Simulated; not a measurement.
# Ge4AuAg3Sr2, PBE: a self-consistent calculation at fixed positions

Program: an electronic-structure code (development build), plane waves with its own PAW datasets. The cell is a crystal's, with a point defect. It was generated, and needn't be a real material.

## Input

Lengths are in Å, energies in eV and positions fractional. Keys for the starting density, mixing and convergence are left out.

```yaml
crystal:
  lattice:
    - [-2.244399, 6.750068, 5.408012]
    - [4.493939, -0.016485, 0.022392]
    - [2.211429, 2.286612, -5.466555]
  atoms:
    - { symbol: Ge, position: [0.171505, 0.374961, 0.393573] }
    - { symbol: Ge, position: [0.695371, 0.400601, 0.917776] }
    - { symbol: Ge, position: [0.296052, 0.629204, 0.063636] }
    - { symbol: Ge, position: [0.811726, 0.602739, 0.575056] }
    - { symbol: Au, position: [0.369053, 0.233884, 0.865725] }
    - { symbol: Ag, position: [0.879521, 0.302828, 0.365503] }
    - { symbol: Ag, position: [0.120881, 0.777215, 0.606335] }
    - { symbol: Ag, position: [0.644864, 0.756939, 0.127894] }
    - { symbol: Sr, position: [0.999118, 0.982411, 0.993684] }
    - { symbol: Sr, position: [0.486808, 0.003369, 0.484382] }
kpoints:
  mp_grid: { grid: [2, 4, 3], shift: [0.5, 0.0, 0.0] }
magnetization:
  spin_polarized: false
scf:
  occupations: { method: fermi_dirac }
  lower_state_search: "off"
hamiltonian:
  pseudopotentials: { kind: paw }
  xc: pbe
basis:
  ecutwfc: 420
```

## Result

- Free energy: -60192.7118 eV per cell, -6019.2712 eV per atom (its zero depends on the PAW datasets)
- Energy extrapolated to zero smearing: -60192.6372 eV per cell
- Valence electrons: 152
- k-points at the start of the run: 12
- Spin: not polarised

Electrons near each atom are the smooth valence density's integral over a sphere (radii in Å: Ge 1.40, Au 1.40, Ag 1.40, Sr 1.40). The spheres may overlap, only waves up to 11 Å⁻¹ are summed, and the values aren't ionic charges.

| Atom | Electrons |
|---|---|
| Ge 1 | 13.03 |
| Ge 2 | 12.95 |
| Ge 3 | 12.94 |
| Ge 4 | 13.01 |
| Au 5 | 17.81 |
| Ag 6 | 18.21 |
| Ag 7 | 18.13 |
| Ag 8 | 18.09 |
| Sr 9 | 8.02 |
| Sr 10 | 7.98 |

Long-wave Fourier components of the smooth valence density, as its integral over the cell times exp(-iG·r), in electrons:

| h k l | d, Å | Re | Im |
|---|---|---|---|
| 1 0 0 | 8.312 | 6.01 | 0.79 |
| 0 0 1 | 5.707 | -0.22 | -3.13 |
| 1 0 -1 | 5.463 | -44.2 | 4.47 |
| 1 0 1 | 4.194 | -20.3 | -2.50 |
| 0 1 0 | 4.170 | -21.6 | 2.20 |
| 2 0 0 | 4.156 | -23.2 | -1.50 |
| 1 -1 -1 | 4.141 | -19.7 | 1.05 |
| 1 -1 0 | 3.979 | -3.22 | -9.02 |
| 0 1 1 | 3.944 | 1.94 | 6.27 |
| 2 0 -1 | 3.914 | -4.36 | -0.78 |
| 1 1 0 | 3.519 | -6.14 | -7.73 |
| 2 -1 -1 | 3.508 | -0.96 | 7.16 |
| 2 -1 0 | 3.198 | -1.66 | 0.58 |
| 1 1 1 | 3.175 | -1.92 | 10.0 |

This state isn't known to be the ground state.
